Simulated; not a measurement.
# K2OsBr6, PBE: a self-consistent calculation at fixed positions

Program: an electronic-structure code (development build), plane waves with its own PAW datasets. The cell matches entry 1011312 of the Crystallography Open Database, at 1.032 times its volume per atom.

## Input

Lengths are in Å, energies in eV and positions fractional. Keys for the starting density, mixing and convergence are left out.

```yaml
crystal:
  lattice:
    - [0.0, 5.203898, 5.203898]
    - [5.203898, 0.0, 5.203898]
    - [5.203898, 5.203898, 0.0]
  atoms:
    - { symbol: K, position: [0.25, 0.25, 0.25] }
    - { symbol: K, position: [0.75, 0.75, 0.75] }
    - { symbol: Os, position: [0.0, 0.0, 0.0] }
    - { symbol: Br, position: [0.756, 0.244, 0.244] }
    - { symbol: Br, position: [0.244, 0.756, 0.244] }
    - { symbol: Br, position: [0.244, 0.756, 0.756] }
    - { symbol: Br, position: [0.756, 0.244, 0.756] }
    - { symbol: Br, position: [0.244, 0.244, 0.756] }
    - { symbol: Br, position: [0.756, 0.756, 0.244] }
kpoints:
  mp_grid: { grid: [3, 3, 3], shift: [0.0, 0.0, 0.0] }
magnetization:
  spin_polarized: false
scf:
  occupations: { method: fermi_dirac, width: 0.036 }
  lower_state_search: "off"
hamiltonian:
  pseudopotentials: { kind: paw }
  xc: pbe
basis:
  ecutwfc: 420
```

## Result

- Free energy: -31166.9311 eV per cell, -3462.9923 eV per atom (its zero depends on the PAW datasets)
- Energy extrapolated to zero smearing: -31166.9037 eV per cell
- Valence electrons: 76
- k-points at the start of the run: 4
- Spin: not polarised

Electrons near each atom are the smooth valence density's integral over a sphere (radii in Å: K 1.40, Os 1.40, Br 1.40). The spheres may overlap, only waves up to 11 Å⁻¹ are summed, and the values aren't ionic charges.

| Atom | Electrons |
|---|---|
| K 1 | 7.78 |
| K 2 | 7.78 |
| Os 3 | 14.61 |
| Br 4 | 6.08 |
| Br 5 | 6.08 |
| Br 6 | 6.08 |
| Br 7 | 6.08 |
| Br 8 | 6.08 |
| Br 9 | 6.08 |

Long-wave Fourier components of the smooth valence density, as its integral over the cell times exp(-iG·r), in electrons:

| h k l | d, Å | Re | Im |
|---|---|---|---|
| 0 0 1 | 6.009 | 14.9 | 0.00 |
| 0 1 0 | 6.009 | 14.9 | 0.00 |
| 1 0 0 | 6.009 | 14.9 | 0.00 |
| 1 1 1 | 6.009 | 14.9 | 0.00 |
| 0 1 1 | 5.204 | 9.31 | 0.00 |
| 1 0 1 | 5.204 | 9.31 | 0.00 |
| 1 1 0 | 5.204 | 9.31 | 0.00 |
| 0 1 -1 | 3.680 | 14.6 | 0.00 |
| 1 0 -1 | 3.680 | 14.6 | 0.00 |
| 1 1 2 | 3.680 | 14.6 | 0.00 |
| 1 2 1 | 3.680 | 14.6 | 0.00 |
| 1 -1 0 | 3.680 | 14.6 | 0.00 |
| 2 1 1 | 3.680 | 14.6 | 0.00 |
| 0 1 2 | 3.138 | 9.17 | 0.00 |

This state isn't known to be the ground state.
